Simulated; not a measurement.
# O6Nb2Ba2, r2SCAN: a self-consistent calculation at fixed positions

Program: an electronic-structure code (development build), plane waves with its own PAW datasets. The cell is a known structure type with other elements put in, at an estimated volume. It was generated, and needn't be a real material.

## Input

Lengths are in Å, energies in eV and positions fractional. Keys for the starting density, mixing and convergence are left out.

```yaml
crystal:
  lattice:
    - [5.83533924, 0.0, 0.0]
    - [-2.91766962, 5.05355787, 0.0]
    - [0.0, -3.36903428, 5.11045985]
  atoms:
    - { symbol: O, position: [0.1243, 0.4999, 0.2499] }
    - { symbol: O, position: [0.75, 0.8743, 0.2499] }
    - { symbol: O, position: [0.3756, 0.1256, 0.2499] }
    - { symbol: O, position: [0.25, 0.1256, 0.7499] }
    - { symbol: O, position: [0.8756, 0.4999, 0.7499] }
    - { symbol: O, position: [0.6243, 0.8743, 0.7499] }
    - { symbol: Nb, position: [0.0, 0.0, 0.0] }
    - { symbol: Nb, position: [0.5, 0.0, 0.5] }
    - { symbol: Ba, position: [0.25, 0.5, 0.75] }
    - { symbol: Ba, position: [0.75, 0.5, 0.25] }
kpoints:
  mp_grid: { grid: [4, 4, 4], shift: [0.0, 0.0, 0.0] }
magnetization:
  spin_polarized: false
scf:
  occupations: { method: gaussian, width: 0.1503 }
  lower_state_search: "off"
hamiltonian:
  pseudopotentials: { kind: paw }
  xc: r2scan
basis:
  ecutwfc: 500
```

## Result

- Free energy: -24474.3959 eV per cell, -2447.4396 eV per atom (its zero depends on the PAW datasets)
- Energy extrapolated to zero smearing: -24474.3462 eV per cell
- Valence electrons: 82
- k-points at the start of the run: 13
- Spin: not polarised

Electrons near each atom are the smooth valence density's integral over a sphere (radii in Å: O 0.95, Nb 1.40, Ba 1.40). The spheres may overlap, only waves up to 11 Å⁻¹ are summed, and the values aren't ionic charges.

| Atom | Electrons |
|---|---|
| O 1 | 5.70 |
| O 2 | 5.70 |
| O 3 | 5.70 |
| O 4 | 5.70 |
| O 5 | 5.70 |
| O 6 | 5.70 |
| Nb 7 | 10.97 |
| Nb 8 | 10.97 |
| Ba 9 | 7.78 |
| Ba 10 | 7.78 |

Long-wave Fourier components of the smooth valence density, as the integral over the cell of the density times exp(-iG·r), in electrons:

| h k l | d, Å | Re | Im |
|---|---|---|---|
| 1 0 -1 | 4.219 | 10.6 | 0.00 |
| 1 -1 1 | 4.219 | 10.6 | 0.00 |
| 0 1 0 | 4.219 | 10.6 | 0.00 |
| 1 0 1 | 3.054 | 16.9 | -0.01 |
| 1 -1 -1 | 3.054 | 16.9 | 0.01 |
| 0 1 -2 | 3.054 | 16.9 | 0.01 |
| 2 -1 0 | 2.918 | 6.86 | 0.00 |
| 1 1 -1 | 2.918 | 6.86 | 0.00 |
| 1 -2 1 | 2.918 | 6.86 | 0.00 |
| 0 0 2 | 2.555 | -18.0 | -0.03 |
| 2 -1 1 | 2.534 | 19.2 | 0.01 |
| 2 -1 -1 | 2.534 | -19.2 | 0.01 |
| 1 1 0 | 2.534 | -19.2 | -0.01 |
| 1 1 -2 | 2.534 | 19.2 | -0.01 |

This state isn't known to be the ground state.
